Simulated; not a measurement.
# EuAg4Sb2, PBE: a self-consistent calculation at fixed positions

Program: an electronic-structure code (development build), plane waves with its own PAW datasets. The cell is a known structure type with other elements put in, then strained and with its atoms displaced. It was generated, and needn't be a real material.

## Input

Lengths are in Å, energies in eV and positions fractional. Keys for the starting density, mixing and convergence are left out.

```yaml
crystal:
  lattice:
    - [4.764887, 0.003488, -0.001353]
    - [-2.379423, 4.119931, 0.000566]
    - [-0.004395, -2.748005, 8.37833]
  atoms:
    - { symbol: Eu, position: [1.9e-05, 0.009741, 0.008261] }
    - { symbol: Ag, position: [0.16356, 0.305807, 0.433205] }
    - { symbol: Ag, position: [0.866066, 0.722009, 0.568354] }
    - { symbol: Ag, position: [0.445072, 0.872516, 0.293458] }
    - { symbol: Ag, position: [0.566424, 0.133405, 0.687097] }
    - { symbol: Sb, position: [0.27938, 0.535963, 0.782024] }
    - { symbol: Sb, position: [0.769598, 0.530241, 0.243488] }
kpoints:
  mp_grid: { grid: [5, 5, 2], shift: [0.5, 0.5, 0.5] }
magnetization:
  spin_polarized: false
scf:
  occupations: { method: gaussian, width: 0.265 }
  lower_state_search: "off"
hamiltonian:
  pseudopotentials: { kind: paw }
  xc: pbe
basis:
  ecutwfc: 420
```

## Result

- Free energy: -52093.0999 eV per cell, -7441.8714 eV per atom (its zero depends on the PAW datasets)
- Energy extrapolated to zero smearing: -52092.5851 eV per cell
- Valence electrons: 123
- k-points at the start of the run: 25
- Spin: not polarised

Electrons near each atom are the smooth valence density's integral over a sphere (radii in Å: Eu 1.40, Ag 1.40, Sb 1.40). The spheres may overlap, only waves up to 11 Å⁻¹ are summed, and the values aren't ionic charges.

| Atom | Electrons |
|---|---|
| Eu 1 | 14.69 |
| Ag 2 | 18.00 |
| Ag 3 | 18.04 |
| Ag 4 | 18.09 |
| Ag 5 | 18.03 |
| Sb 6 | 13.13 |
| Sb 7 | 13.19 |

Long-wave Fourier components of the smooth valence density, as its integral over the cell times exp(-iG·r), in electrons:

| h k l | d, Å | Re | Im |
|---|---|---|---|
| 0 0 1 | 8.378 | -25.6 | -1.62 |
| 0 0 2 | 4.189 | -12.8 | -0.93 |
| 1 0 0 | 4.073 | 1.19 | -0.54 |
| 1 -1 0 | 4.069 | 3.70 | 1.12 |
| 0 1 -1 | 4.067 | 1.34 | 0.81 |
| 1 0 -1 | 3.922 | 3.47 | 0.87 |
| 1 -1 1 | 3.917 | 3.83 | 1.63 |
| 0 1 0 | 3.916 | 3.18 | 4.02 |
| 1 0 1 | 3.449 | 4.39 | -2.77 |
| 1 -1 -1 | 3.448 | 2.66 | 4.11 |
| 0 1 -2 | 3.446 | 2.96 | 1.81 |
| 1 0 -2 | 3.191 | 13.5 | -0.57 |
| 0 1 1 | 3.187 | 15.6 | 0.54 |
| 1 -1 2 | 3.187 | 12.5 | 1.38 |

This state isn't known to be the ground state.
